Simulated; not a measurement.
# Br2, a composed functional: a self-consistent calculation at fixed positions

Program: an electronic-structure code (development build), plane waves with its own PAW datasets. The system is an isolated atom, molecule or cluster in a periodic box.

## Input

Lengths are in Å, energies in eV and positions fractional. Keys for the starting density, mixing and convergence are left out.

```yaml
crystal:
  lattice:
    - [9.837033, 0.0, 0.0]
    - [0.0, 9.879257, 0.0]
    - [0.0, 0.0, 10.223137]
  atoms:
    - { symbol: Br, position: [0.420403203, 0.553628633, 0.579763181], spin: 1.0 }
    - { symbol: Br, position: [0.579596797, 0.446371367, 0.420236819] }
kpoints:
  mp_grid: { grid: [1, 1, 1], shift: [0.0, 0.0, 0.0] }
magnetization:
  spin_polarized: true
scf:
  occupations: { method: fermi_dirac }
hamiltonian:
  pseudopotentials: { kind: paw }
  xc: { exchange: r2scan, correlation: pbe }
basis:
  ecutwfc: 500
total_charge: 1
```

## Result

- Free energy: -5575.8852 eV per cell, -2787.9426 eV per atom (its zero depends on the PAW datasets)
- Energy extrapolated to zero smearing: -5575.8156 eV per cell
- Valence electrons: 13
- k-points at the start of the run: 1
- Spin: collinear
- Total spin moment of the cell: about 1.0 μB

Electrons near each atom are the smooth valence density's integral over a sphere (radii in Å: Br 1.40). The spheres may overlap, only waves up to 11 Å⁻¹ are summed, and the values aren't ionic charges. The spin moments are the program's own, from other spheres that don't overlap.

| Atom | Electrons | Spin moment, μB |
|---|---|---|
| Br 1 | 5.62 | 0.34 |
| Br 2 | 5.62 | 0.34 |

Long-wave Fourier components of the smooth valence density, as its integral over the cell times exp(-iG·r), in electrons:

| h k l | d, Å | Re | Im |
|---|---|---|---|
| 0 0 1 | 10.223 | -10.7 | 0.00 |
| 0 1 0 | 9.879 | -11.4 | 0.00 |
| 1 0 0 | 9.837 | -10.6 | 0.00 |
| 0 1 1 | 7.104 | 7.63 | 0.00 |
| 0 1 -1 | 7.104 | 11.0 | 0.00 |
| 1 0 1 | 7.088 | 11.1 | 0.00 |
| 1 0 -1 | 7.088 | 6.25 | 0.00 |
| 1 1 0 | 6.971 | 10.9 | 0.00 |
| 1 -1 0 | 6.971 | 7.59 | 0.00 |
| 1 1 1 | 5.759 | -9.67 | 0.00 |
| 1 1 -1 | 5.759 | -8.18 | 0.00 |
| 1 -1 1 | 5.759 | -9.68 | 0.00 |
| 1 -1 -1 | 5.759 | -2.67 | 0.00 |
| 0 0 2 | 5.112 | 5.38 | 0.00 |

This state isn't known to be the ground state.
